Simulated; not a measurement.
# Sr4Ag8CsCl3Au, r2SCAN: a self-consistent calculation at fixed positions

Program: an electronic-structure code (development build), plane waves with its own PAW datasets. The cell is a stack of two films. It was generated, and needn't be a real material.

## Input

Lengths are in Å, energies in eV and positions fractional. Keys for the starting density, mixing and convergence are left out.

```yaml
crystal:
  lattice:
    - [5.455552, 0.088878, -0.040752]
    - [-0.869357, 4.504844, -0.035121]
    - [-0.129243, -0.158632, 17.827273]
  atoms:
    - { symbol: Sr, position: [0.30557, 0.756104, 0.255712] }
    - { symbol: Sr, position: [0.20185, 0.187143, 0.6015] }
    - { symbol: Sr, position: [0.73223, 0.447839, 0.099378] }
    - { symbol: Sr, position: [0.650583, 0.898282, 0.465451] }
    - { symbol: Ag, position: [0.870582, 0.038066, 0.248159] }
    - { symbol: Ag, position: [0.816702, 0.465874, 0.612465] }
    - { symbol: Ag, position: [0.379798, 0.749749, 0.042396] }
    - { symbol: Ag, position: [0.268698, 0.205366, 0.412221] }
    - { symbol: Ag, position: [0.119687, 0.124601, 0.1057] }
    - { symbol: Ag, position: [0.065178, 0.598953, 0.454329] }
    - { symbol: Ag, position: [0.680068, 0.446107, 0.310864] }
    - { symbol: Ag, position: [0.599755, 0.877286, 0.661806] }
    - { symbol: Cs, position: [0.776348, 0.943751, 0.907348] }
    - { symbol: Cl, position: [0.284126, 0.977313, 0.78785] }
    - { symbol: Cl, position: [0.285997, 0.470084, 0.918966] }
    - { symbol: Cl, position: [0.7754, 0.498851, 0.777451] }
    - { symbol: Au, position: [0.237445, 0.478552, 0.780921] }
kpoints:
  mp_grid: { grid: [4, 4, 1], shift: [0.0, 0.0, 0.5] }
magnetization:
  spin_polarized: false
scf:
  occupations: { method: fermi_dirac, width: 0.0329 }
  lower_state_search: "off"
hamiltonian:
  pseudopotentials: { kind: paw }
  xc: r2scan
basis:
  ecutwfc: 500
```

## Result

- Free energy: -97156.0399 eV per cell, -5715.0612 eV per atom (its zero depends on the PAW datasets)
- Energy extrapolated to zero smearing: -97156.0291 eV per cell
- Valence electrons: 241
- k-points at the start of the run: 10
- Spin: not polarised

Electrons near each atom are the smooth valence density's integral over a sphere (radii in Å: Sr 1.40, Ag 1.40, Cs 1.40, Cl 1.28, Au 1.40). The spheres may overlap, only waves up to 11 Å⁻¹ are summed, and the values aren't ionic charges.

| Atom | Electrons |
|---|---|
| Sr 1 | 8.04 |
| Sr 2 | 8.07 |
| Sr 3 | 8.06 |
| Sr 4 | 8.06 |
| Ag 5 | 18.13 |
| Ag 6 | 18.14 |
| Ag 7 | 18.12 |
| Ag 8 | 18.20 |
| Ag 9 | 18.11 |
| Ag 10 | 18.20 |
| Ag 11 | 18.11 |
| Ag 12 | 18.07 |
| Cs 13 | 6.72 |
| Cl 14 | 6.44 |
| Cl 15 | 6.31 |
| Cl 16 | 6.27 |
| Au 17 | 18.03 |

Long-wave Fourier components of the smooth valence density, as its integral over the cell times exp(-iG·r), in electrons:

| h k l | d, Å | Re | Im |
|---|---|---|---|
| 0 0 1 | 17.824 | -22.1 | -11.4 |
| 0 0 2 | 8.912 | -10.5 | -10.6 |
| 0 0 3 | 5.941 | 13.8 | -25.7 |
| 1 0 0 | 5.373 | 6.18 | -10.0 |
| 1 0 -1 | 5.170 | -13.7 | -5.64 |
| 1 0 1 | 5.119 | -3.41 | -32.0 |
| 1 0 -2 | 4.638 | -15.8 | -21.5 |
| 1 0 2 | 4.566 | 21.3 | -25.4 |
| 0 1 0 | 4.518 | -14.2 | -0.77 |
| 0 0 4 | 4.456 | -5.50 | -14.7 |
| 0 1 -1 | 4.398 | 26.4 | 26.8 |
| 0 1 1 | 4.361 | 0.59 | -9.57 |
| 0 1 -2 | 4.059 | -6.83 | 27.7 |
| 1 0 -3 | 4.021 | 22.8 | 24.4 |

This state isn't known to be the ground state.
